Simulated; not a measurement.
# Cu2AgSe2, r2SCAN +U with spin-orbit coupling: a self-consistent calculation at fixed positions

Program: an electronic-structure code (development build), plane waves with its own PAW datasets. The cell is a crystal's, with a point defect. It was generated, and needn't be a real material.

## Input

Lengths are in Å, energies in eV and positions fractional. Keys for the starting density, mixing and convergence are left out.

```yaml
crystal:
  lattice:
    - [4.070811, 0.016285, 0.021709]
    - [0.016146, 3.898003, 0.038045]
    - [0.03337, 0.058984, 6.309295]
  atoms:
    - { symbol: Cu, position: [0.231014, 0.741377, 0.090889], spin: 1, spin_axis: [0.00529, 0.00935, 0.99994] }
    - { symbol: Cu, position: [0.734931, 0.272862, 0.903686], spin: 1, spin_axis: [0.00529, 0.00935, 0.99994] }
    - { symbol: Ag, position: [0.761073, 0.754413, 0.561831] }
    - { symbol: Se, position: [0.249393, 0.247328, 0.879124] }
    - { symbol: Se, position: [0.763328, 0.786185, 0.122812] }
kpoints:
  mp_grid: { grid: [5, 5, 3], shift: [0.0, 0.5, 0.0] }
magnetization:
  noncollinear: true
  spin_orbit: true
scf:
  occupations: { method: fermi_dirac }
hamiltonian:
  pseudopotentials: { kind: paw_fr }
  xc: r2scan
  hubbard:
    projectors: all-electron-ortho-atomic
    sites: [{ species: Cu, l: d, u_eff: 5.7 }]
basis:
  ecutwfc: 500
```

## Result

- Free energy: -31799.5368 eV per cell, -6359.9074 eV per atom (its zero depends on the PAW datasets)
- Energy extrapolated to zero smearing: -31799.4854 eV per cell
- Valence electrons: 89
- k-points at the start of the run: 75
- Spin: spinor wavefunctions, with every site's spin moment under 0.01 μB

Electrons near each atom are the smooth valence density's integral over a sphere (radii in Å: Cu 1.40, Ag 1.40, Se 1.40). The spheres may overlap, only waves up to 11 Å⁻¹ are summed, and the values aren't ionic charges.

| Atom | Electrons |
|---|---|
| Cu 1 | 19.64 |
| Cu 2 | 19.63 |
| Ag 3 | 17.79 |
| Se 4 | 15.81 |
| Se 5 | 15.90 |

Eigenvalues of the Hubbard occupation matrices (spin and orbital together):

- Cu 1 3d: 0.94 0.94 0.98 0.98 0.99 0.99 0.99 0.99 0.99 0.99
- Cu 2 3d: 0.94 0.94 0.98 0.98 0.99 0.99 0.99 0.99 0.99 0.99

Long-wave Fourier components of the smooth valence density, as its integral over the cell times exp(-iG·r), in electrons:

| h k l | d, Å | Re | Im |
|---|---|---|---|
| 0 0 1 | 6.308 | 34.5 | 6.84 |
| 1 0 0 | 4.071 | 2.56 | 15.0 |
| 0 1 0 | 3.897 | 0.27 | 14.5 |
| 1 0 1 | 3.437 | -5.68 | -15.3 |
| 1 0 -1 | 3.404 | 6.09 | -10.9 |
| 0 1 1 | 3.344 | 26.8 | -14.8 |
| 0 1 -1 | 3.288 | -28.2 | -9.98 |
| 0 0 2 | 3.154 | 21.6 | -8.81 |
| 1 1 0 | 2.826 | -4.31 | 5.95 |
| 1 -1 0 | 2.804 | 4.87 | -3.45 |
| 1 1 1 | 2.600 | 22.5 | -1.53 |
| 1 -1 -1 | 2.568 | -21.1 | -6.05 |
| 1 1 -1 | 2.559 | 15.4 | 6.37 |
| 1 -1 1 | 2.556 | -15.9 | 1.95 |

This state isn't known to be the ground state.
